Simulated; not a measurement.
# Ga4Se6, PBE: a self-consistent calculation at fixed positions

Program: an electronic-structure code (development build), plane waves with its own PAW datasets. The cell is a known structure type with other elements put in, then strained and with its atoms displaced. It was generated, and needn't be a real material.

## Input

Lengths are in Å, energies in eV and positions fractional. Keys for the starting density, mixing and convergence are left out.

```yaml
crystal:
  lattice:
    - [0.079075, 6.71396, 0.156722]
    - [5.807595, -3.28831, -0.008992]
    - [3.751019, -0.10229, -6.319303]
  atoms:
    - { symbol: Ga, position: [0.446067, 0.070176, 0.873555] }
    - { symbol: Ga, position: [0.631943, 0.078233, 0.383241] }
    - { symbol: Ga, position: [0.143462, 0.389374, 0.88739] }
    - { symbol: Ga, position: [0.257184, 0.377937, 0.382467] }
    - { symbol: Se, position: [0.096084, 0.994666, 0.009723] }
    - { symbol: Se, position: [0.9058, 0.992365, 0.536759] }
    - { symbol: Se, position: [0.256358, 0.688854, 0.493054] }
    - { symbol: Se, position: [0.446971, 0.695907, 0.998483] }
    - { symbol: Se, position: [0.741413, 0.327594, 0.002245] }
    - { symbol: Se, position: [0.590355, 0.365004, 0.501649] }
kpoints:
  mp_grid: { grid: [3, 4, 3], shift: [0.0, 0.5, 0.0] }
magnetization:
  spin_polarized: false
scf:
  occupations: { method: fermi_dirac, width: 0.1018 }
  lower_state_search: "off"
hamiltonian:
  pseudopotentials: { kind: paw }
  xc: pbe
basis:
  ecutwfc: 420
```

## Result

- Free energy: -47951.5775 eV per cell, -4795.1577 eV per atom (its zero depends on the PAW datasets)
- Energy extrapolated to zero smearing: -47951.5774 eV per cell
- Valence electrons: 148
- k-points at the start of the run: 18
- Spin: not polarised

Electrons near each atom are the smooth valence density's integral over a sphere (radii in Å: Ga 1.40, Se 1.40). The spheres may overlap, only waves up to 11 Å⁻¹ are summed, and the values aren't ionic charges.

| Atom | Electrons |
|---|---|
| Ga 1 | 12.42 |
| Ga 2 | 12.20 |
| Ga 3 | 12.12 |
| Ga 4 | 12.18 |
| Se 5 | 15.16 |
| Se 6 | 15.13 |
| Se 7 | 15.07 |
| Se 8 | 15.16 |
| Se 9 | 15.08 |
| Se 10 | 15.09 |

Long-wave Fourier components of the smooth valence density, as the integral over the cell of the density times exp(-iG·r), in electrons:

| h k l | d, Å | Re | Im |
|---|---|---|---|
| 0 0 1 | 6.358 | 0.11 | 2.13 |
| 1 0 0 | 5.707 | -15.0 | -12.9 |
| 0 1 1 | 5.534 | 2.41 | 2.00 |
| 1 -1 0 | 5.482 | -9.32 | 12.5 |
| 0 1 0 | 5.060 | 5.70 | -20.3 |
| 1 -1 -1 | 4.982 | -9.08 | -4.90 |
| 1 0 1 | 4.878 | 5.95 | -2.69 |
| 1 0 -1 | 3.811 | -1.16 | -9.83 |
| 0 1 2 | 3.634 | 19.9 | -2.27 |
| 1 -1 1 | 3.634 | -1.05 | -6.29 |
| 1 1 1 | 3.401 | -3.84 | -50.6 |
| 2 -1 0 | 3.354 | 50.7 | -1.72 |
| 1 -2 -1 | 3.336 | 2.68 | -57.9 |
| 0 1 -1 | 3.245 | 2.63 | -3.17 |

This state isn't known to be the ground state.
